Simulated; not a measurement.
# CsSn3Cd4, PBE: a self-consistent calculation at fixed positions

Program: an electronic-structure code (development build), plane waves with its own PAW datasets. The cell is a known structure type with other elements put in, then strained and with its atoms displaced. It was generated, and needn't be a real material.

## Input

Lengths are in Å, energies in eV and positions fractional. Keys for the starting density, mixing and convergence are left out.

```yaml
crystal:
  lattice:
    - [4.683921, -0.016254, -0.03098]
    - [-0.016254, 4.703411, -0.002451]
    - [-0.078356, -0.0062, 12.029146]
  atoms:
    - { symbol: Cs, position: [0.99982, 0.002638, 0.497747] }
    - { symbol: Sn, position: [0.493713, 0.523366, 0.283922] }
    - { symbol: Sn, position: [0.501467, 0.506752, 0.722615] }
    - { symbol: Sn, position: [0.021028, 0.985831, 0.008858] }
    - { symbol: Cd, position: [0.023494, 0.485531, 0.161643] }
    - { symbol: Cd, position: [0.506993, 0.982889, 0.137811] }
    - { symbol: Cd, position: [0.001298, 0.521546, 0.848213] }
    - { symbol: Cd, position: [0.4745, 0.973451, 0.838657] }
kpoints:
  mp_grid: { grid: [4, 4, 2], shift: [0.5, 0.0, 0.5] }
magnetization:
  spin_polarized: false
scf:
  occupations: { method: fermi_dirac }
  lower_state_search: "off"
hamiltonian:
  pseudopotentials: { kind: paw }
  xc: pbe
basis:
  ecutwfc: 420
```

## Result

- Free energy: -56760.7289 eV per cell, -7095.0911 eV per atom (its zero depends on the PAW datasets)
- Energy extrapolated to zero smearing: -56760.6636 eV per cell
- Valence electrons: 131
- k-points at the start of the run: 16
- Spin: not polarised

Electrons near each atom are the smooth valence density's integral over a sphere (radii in Å: Cs 1.40, Sn 1.40, Cd 1.40). The spheres may overlap, only waves up to 11 Å⁻¹ are summed, and the values aren't ionic charges.

| Atom | Electrons |
|---|---|
| Cs 1 | 6.68 |
| Sn 2 | 12.27 |
| Sn 3 | 12.33 |
| Sn 4 | 12.29 |
| Cd 5 | 18.79 |
| Cd 6 | 18.79 |
| Cd 7 | 18.77 |
| Cd 8 | 18.79 |

Long-wave Fourier components of the smooth valence density, as its integral over the cell times exp(-iG·r), in electrons:

| h k l | d, Å | Re | Im |
|---|---|---|---|
| 0 0 1 | 12.028 | 44.3 | 0.27 |
| 0 0 2 | 6.014 | -28.4 | -0.97 |
| 0 1 0 | 4.703 | -5.62 | 8.24 |
| 1 0 0 | 4.684 | -5.59 | -6.26 |
| 1 0 -1 | 4.384 | 8.00 | -1.16 |
| 0 1 -1 | 4.382 | 13.4 | 2.63 |
| 0 1 1 | 4.379 | 7.61 | 4.72 |
| 1 0 1 | 4.345 | 8.47 | -5.96 |
| 0 0 3 | 4.010 | -43.6 | -6.24 |
| 1 0 -2 | 3.719 | 27.7 | 0.26 |
| 0 1 -2 | 3.707 | 38.1 | 1.42 |
| 0 1 2 | 3.703 | 29.7 | -6.07 |
| 1 0 2 | 3.672 | 29.4 | 1.76 |
| 1 -1 0 | 3.330 | -26.8 | 3.88 |

This state isn't known to be the ground state.
